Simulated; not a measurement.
# Tl2Mg8K2, PBE with spin-orbit coupling: a self-consistent calculation at fixed positions

Program: an electronic-structure code (development build), plane waves with its own PAW datasets. The cell is a known structure type with other elements put in, at an estimated volume. It was generated, and needn't be a real material.

## Input

Lengths are in Å, energies in eV and positions fractional. Keys for the starting density, mixing and convergence are left out.

```yaml
crystal:
  lattice:
    - [0.0, 6.27651, 0.0]
    - [6.27651, 0.0, 0.0]
    - [3.138255, 3.138255, -6.979112]
  atoms:
    - { symbol: Tl, position: [0.375, 0.125, 0.75] }
    - { symbol: Tl, position: [0.625, 0.875, 0.25] }
    - { symbol: Mg, position: [0.7084, 0.3717, 0.5796] }
    - { symbol: Mg, position: [0.8717, 0.712, 0.0796] }
    - { symbol: Mg, position: [0.212, 0.0487, 0.5796] }
    - { symbol: Mg, position: [0.5487, 0.2084, 0.0796] }
    - { symbol: Mg, position: [0.2916, 0.6283, 0.4204] }
    - { symbol: Mg, position: [0.1283, 0.288, 0.9204] }
    - { symbol: Mg, position: [0.788, 0.9513, 0.4204] }
    - { symbol: Mg, position: [0.4513, 0.7916, 0.9204] }
    - { symbol: K, position: [0.875, 0.625, 0.75] }
    - { symbol: K, position: [0.125, 0.375, 0.25] }
kpoints:
  mp_grid: { grid: [3, 3, 3], shift: [0.0, 0.0, 0.0] }
magnetization:
  noncollinear: true
  spin_orbit: true
scf:
  occupations: { method: fermi_dirac }
hamiltonian:
  pseudopotentials: { kind: paw_fr }
  xc: pbe
basis:
  ecutwfc: 420
```

## Result

- Free energy: -41408.6249 eV per cell, -3450.7187 eV per atom (its zero depends on the PAW datasets)
- Energy extrapolated to zero smearing: -41408.5397 eV per cell
- Valence electrons: 124
- k-points at the start of the run: 6
- Spin: spinor wavefunctions, with every site's spin moment under 0.01 μB

Electrons near each atom are the smooth valence density's integral over a sphere (radii in Å: Tl 1.40, Mg 1.40, K 1.40). The spheres may overlap, only waves up to 11 Å⁻¹ are summed, and the values aren't ionic charges.

| Atom | Electrons |
|---|---|
| Tl 1 | 12.05 |
| Tl 2 | 12.05 |
| Mg 3 | 9.28 |
| Mg 4 | 9.28 |
| Mg 5 | 9.28 |
| Mg 6 | 9.28 |
| Mg 7 | 9.28 |
| Mg 8 | 9.28 |
| Mg 9 | 9.28 |
| Mg 10 | 9.28 |
| K 11 | 8.06 |
| K 12 | 8.06 |

Long-wave Fourier components of the smooth valence density, as its integral over the cell times exp(-iG·r), in electrons:

| h k l | d, Å | Re | Im |
|---|---|---|---|
| 0 1 0 | 5.724 | 9.82 | 0.00 |
| 0 1 1 | 5.724 | 9.82 | 0.00 |
| 1 0 0 | 5.724 | -9.82 | 0.00 |
| 1 0 1 | 5.724 | 9.82 | 0.00 |
| 1 1 0 | 3.745 | -29.0 | 0.00 |
| 1 1 2 | 3.745 | 29.0 | 0.00 |
| 1 -1 1 | 3.745 | 29.0 | 0.00 |
| 1 -1 -1 | 3.745 | -29.0 | 0.00 |
| 0 1 2 | 3.738 | -14.8 | 0.00 |
| 0 1 -1 | 3.738 | -14.8 | 0.00 |
| 1 0 2 | 3.738 | 14.8 | 0.00 |
| 1 0 -1 | 3.738 | -14.8 | 0.00 |
| 0 0 2 | 3.490 | 5.39 | 0.00 |
| 0 2 1 | 3.138 | -16.5 | 0.00 |

This state isn't known to be the ground state.
